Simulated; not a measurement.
# Y2Ge2Na2S8, r2SCAN: a self-consistent calculation at fixed positions

Program: an electronic-structure code (development build), plane waves with its own PAW datasets. The cell is a known structure type with other elements put in, then strained and with its atoms displaced. It was generated, and needn't be a real material.

## Input

Lengths are in Å, energies in eV and positions fractional. Keys for the starting density, mixing and convergence are left out.

```yaml
crystal:
  lattice:
    - [6.325687, 0.051889, 0.030826]
    - [0.053608, 6.367076, -0.029659]
    - [-2.58948, -0.058127, 7.828664]
  atoms:
    - { symbol: "Y", position: [0.234461, 0.465328, 0.563994] }
    - { symbol: "Y", position: [0.755311, 0.969267, 0.433602] }
    - { symbol: Ge, position: [0.779353, 0.530466, 0.660412] }
    - { symbol: Ge, position: [0.22637, 0.004267, 0.325404] }
    - { symbol: Na, position: [0.267111, 0.504698, 0.066259] }
    - { symbol: Na, position: [0.751444, 0.994904, 0.944489] }
    - { symbol: S, position: [0.5774, 0.52036, 0.843968] }
    - { symbol: S, position: [0.415003, 0.006342, 0.148267] }
    - { symbol: S, position: [0.033762, 0.761036, 0.716648] }
    - { symbol: S, position: [0.961332, 0.259884, 0.290771] }
    - { symbol: S, position: [0.988362, 0.232029, 0.7146] }
    - { symbol: S, position: [0.021166, 0.758961, 0.298376] }
    - { symbol: S, position: [0.536876, 0.588023, 0.413727] }
    - { symbol: S, position: [0.440547, 0.062584, 0.574199] }
kpoints:
  mp_grid: { grid: [3, 3, 3], shift: [0.5, 0.5, 0.0] }
magnetization:
  spin_polarized: false
scf:
  occupations: { method: fermi_dirac }
  lower_state_search: "off"
hamiltonian:
  pseudopotentials: { kind: paw }
  xc: r2scan
basis:
  ecutwfc: 500
```

## Result

- Free energy: -26566.8342 eV per cell, -1897.6310 eV per atom (its zero depends on the PAW datasets)
- Energy extrapolated to zero smearing: -26566.8342 eV per cell
- Valence electrons: 116
- k-points at the start of the run: 14
- Spin: not polarised

Electrons near each atom are the smooth valence density's integral over a sphere (radii in Å: Y 1.40, Ge 1.40, Na 1.40, S 1.32). The spheres may overlap, only waves up to 11 Å⁻¹ are summed, and the values aren't ionic charges.

| Atom | Electrons |
|---|---|
| Y 1 | 8.86 |
| Y 2 | 8.92 |
| Ge 3 | 13.52 |
| Ge 4 | 13.87 |
| Na 5 | 8.12 |
| Na 6 | 8.11 |
| S 7 | 5.38 |
| S 8 | 5.46 |
| S 9 | 5.51 |
| S 10 | 5.45 |
| S 11 | 5.41 |
| S 12 | 5.69 |
| S 13 | 5.52 |
| S 14 | 5.57 |

Long-wave Fourier components of the smooth valence density, as its integral over the cell times exp(-iG·r), in electrons:

| h k l | d, Å | Re | Im |
|---|---|---|---|
| 0 0 1 | 7.841 | -23.2 | -1.25 |
| 0 1 0 | 6.366 | 1.56 | 3.45 |
| 1 0 0 | 6.015 | 5.83 | -0.98 |
| 1 0 -1 | 5.699 | 16.2 | -1.40 |
| 0 1 -1 | 4.965 | 0.13 | 22.6 |
| 0 1 1 | 4.920 | 0.89 | -24.2 |
| 1 1 0 | 4.401 | -3.40 | -0.18 |
| 1 -1 0 | 4.344 | 4.80 | 1.38 |
| 1 1 -1 | 4.287 | 7.07 | 14.1 |
| 1 -1 -1 | 4.207 | -3.79 | 9.70 |
| 1 0 1 | 4.188 | -24.6 | 0.90 |
| 0 0 2 | 3.921 | -3.20 | -0.53 |
| 1 0 -2 | 3.879 | -9.09 | 1.55 |
| 1 1 1 | 3.505 | 3.61 | 8.73 |

This state isn't known to be the ground state.
